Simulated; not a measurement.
# Os2Cr6, r2SCAN: a self-consistent calculation at fixed positions

Program: an electronic-structure code (development build), plane waves with its own PAW datasets. The cell matches entry 1525450 of the Crystallography Open Database, at 1.022 times its volume per atom.

## Input

Lengths are in Å, energies in eV and positions fractional. Keys for the starting density, mixing and convergence are left out.

```yaml
crystal:
  lattice:
    - [4.710836, 0.0, 0.0]
    - [0.0, 4.710836, 0.0]
    - [0.0, 0.0, 4.710836]
  atoms:
    - { symbol: Os, position: [0.0, 0.0, 0.0] }
    - { symbol: Os, position: [0.5, 0.5, 0.5] }
    - { symbol: Cr, position: [0.25, 0.0, 0.5] }
    - { symbol: Cr, position: [0.5, 0.75, 0.0] }
    - { symbol: Cr, position: [0.75, 0.0, 0.5] }
    - { symbol: Cr, position: [0.5, 0.25, 0.0] }
    - { symbol: Cr, position: [0.0, 0.5, 0.75] }
    - { symbol: Cr, position: [0.0, 0.5, 0.25] }
kpoints:
  mp_grid: { grid: [4, 4, 4], shift: [0.5, 0.5, 0.5] }
magnetization:
  spin_polarized: false
scf:
  occupations: { method: fermi_dirac }
  lower_state_search: "off"
hamiltonian:
  pseudopotentials: { kind: paw }
  xc: r2scan
basis:
  ecutwfc: 500
```

## Result

- Free energy: -43089.5968 eV per cell, -5386.1996 eV per atom (its zero depends on the PAW datasets)
- Energy extrapolated to zero smearing: -43089.4371 eV per cell
- Valence electrons: 116
- k-points at the start of the run: 4
- Spin: not polarised

Electrons near each atom are the smooth valence density's integral over a sphere (radii in Å: Os 1.40, Cr 1.40). The spheres may overlap, only waves up to 11 Å⁻¹ are summed, and the values aren't ionic charges.

| Atom | Electrons |
|---|---|
| Os 1 | 15.10 |
| Os 2 | 15.10 |
| Cr 3 | 13.78 |
| Cr 4 | 13.78 |
| Cr 5 | 13.78 |
| Cr 6 | 13.78 |
| Cr 7 | 13.78 |
| Cr 8 | 13.78 |

Long-wave Fourier components of the smooth valence density, as its integral over the cell times exp(-iG·r), in electrons:

| h k l | d, Å | Re | Im |
|---|---|---|---|
| 0 0 2 | 2.355 | 28.9 | 0.00 |
| 0 2 0 | 2.355 | 28.9 | 0.00 |
| 2 0 0 | 2.355 | 28.9 | 0.00 |
| 0 1 2 | 2.107 | 27.6 | 0.00 |
| 0 1 -2 | 2.107 | 27.6 | 0.00 |
| 0 2 1 | 2.107 | -27.6 | 0.00 |
| 0 2 -1 | 2.107 | -27.6 | 0.00 |
| 1 0 2 | 2.107 | -27.6 | 0.00 |
| 1 0 -2 | 2.107 | -27.6 | 0.00 |
| 1 2 0 | 2.107 | 27.6 | 0.00 |
| 1 -2 0 | 2.107 | 27.6 | 0.00 |
| 2 0 1 | 2.107 | 27.6 | 0.00 |
| 2 0 -1 | 2.107 | 27.6 | 0.00 |
| 2 1 0 | 2.107 | -27.6 | 0.00 |

This state isn't known to be the ground state.
